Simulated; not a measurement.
# Zr2Cs4Cl11C, r2SCAN: a self-consistent calculation at fixed positions

Program: an electronic-structure code (development build), plane waves with its own PAW datasets. The cell is a crystal's, with a point defect. It was generated, and needn't be a real material.

## Input

Lengths are in Å, energies in eV and positions fractional. Keys for the starting density, mixing and convergence are left out.

```yaml
crystal:
  lattice:
    - [-10.425776, 5.259924, 5.348685]
    - [5.131062, 0.034457, 5.150576]
    - [5.175969, 5.196537, -0.01045]
  atoms:
    - { symbol: Zr, position: [0.999611, 0.981464, 0.025882] }
    - { symbol: Zr, position: [0.494947, 0.504786, 0.493471] }
    - { symbol: Cs, position: [0.133756, 0.383457, 0.382065] }
    - { symbol: Cs, position: [0.624568, 0.86115, 0.878453] }
    - { symbol: Cs, position: [0.383746, 0.11924, 0.105058] }
    - { symbol: Cs, position: [0.907597, 0.619602, 0.632573] }
    - { symbol: Cl, position: [0.382566, 0.628516, 0.599709] }
    - { symbol: Cl, position: [0.884962, 0.13313, 0.0768] }
    - { symbol: C, position: [0.116107, 0.88335, 0.331548] }
    - { symbol: Cl, position: [0.630174, 0.416666, 0.846473] }
    - { symbol: Cl, position: [0.111743, 0.889916, 0.892651] }
    - { symbol: Cl, position: [0.627507, 0.369581, 0.367571] }
    - { symbol: Cl, position: [0.379303, 0.616636, 0.122315] }
    - { symbol: Cl, position: [0.883759, 0.093095, 0.675642] }
    - { symbol: Cl, position: [0.114844, 0.358956, 0.860127] }
    - { symbol: Cl, position: [0.612177, 0.86654, 0.392814] }
    - { symbol: Cl, position: [0.376875, 0.136909, 0.616501] }
    - { symbol: Cl, position: [0.86816, 0.634367, 0.106983] }
kpoints:
  mp_grid: { grid: [2, 3, 3], shift: [0.5, 0.5, 0.5] }
magnetization:
  spin_polarized: false
scf:
  occupations: { method: fermi_dirac, width: 0.106 }
  lower_state_search: "off"
hamiltonian:
  pseudopotentials: { kind: paw }
  xc: r2scan
basis:
  ecutwfc: 500
```

## Result

- Free energy: -43334.6741 eV per cell, -2407.4819 eV per atom (its zero depends on the PAW datasets)
- Energy extrapolated to zero smearing: -43334.4805 eV per cell
- Valence electrons: 141
- k-points at the start of the run: 9
- Spin: not polarised

Electrons near each atom are the smooth valence density's integral over a sphere (radii in Å: Zr 1.40, Cs 1.40, Cl 1.28, C 1.06). The spheres may overlap, only waves up to 11 Å⁻¹ are summed, and the values aren't ionic charges.

| Atom | Electrons |
|---|---|
| Zr 1 | 10.27 |
| Zr 2 | 9.82 |
| Cs 3 | 6.68 |
| Cs 4 | 6.68 |
| Cs 5 | 6.68 |
| Cs 6 | 6.68 |
| Cl 7 | 6.29 |
| Cl 8 | 6.34 |
| C 9 | 3.18 |
| Cl 10 | 6.23 |
| Cl 11 | 6.31 |
| Cl 12 | 6.20 |
| Cl 13 | 6.24 |
| Cl 14 | 6.29 |
| Cl 15 | 6.25 |
| Cl 16 | 6.25 |
| Cl 17 | 6.24 |
| Cl 18 | 6.24 |

Long-wave Fourier components of the smooth valence density, as its integral over the cell times exp(-iG·r), in electrons:

| h k l | d, Å | Re | Im |
|---|---|---|---|
| 1 0 0 | 12.156 | -0.98 | 1.23 |
| 0 0 1 | 6.253 | 4.44 | 3.31 |
| 1 -1 -1 | 6.225 | 3.59 | -4.35 |
| 0 1 0 | 6.212 | -2.22 | 1.12 |
| 2 0 0 | 6.078 | 26.2 | 2.60 |
| 1 0 -1 | 6.003 | 25.8 | -1.29 |
| 0 1 1 | 5.986 | 24.3 | 2.54 |
| 1 -1 0 | 5.934 | 23.0 | 2.22 |
| 1 0 1 | 5.203 | 19.3 | 5.03 |
| 1 1 0 | 5.201 | 14.1 | -0.44 |
| 2 -1 -1 | 5.182 | 15.9 | 7.31 |
| 2 0 -1 | 4.797 | -0.21 | 0.52 |
| 1 1 1 | 4.792 | 4.60 | -3.09 |
| 2 -1 0 | 4.745 | 2.62 | -0.84 |

This state isn't known to be the ground state.
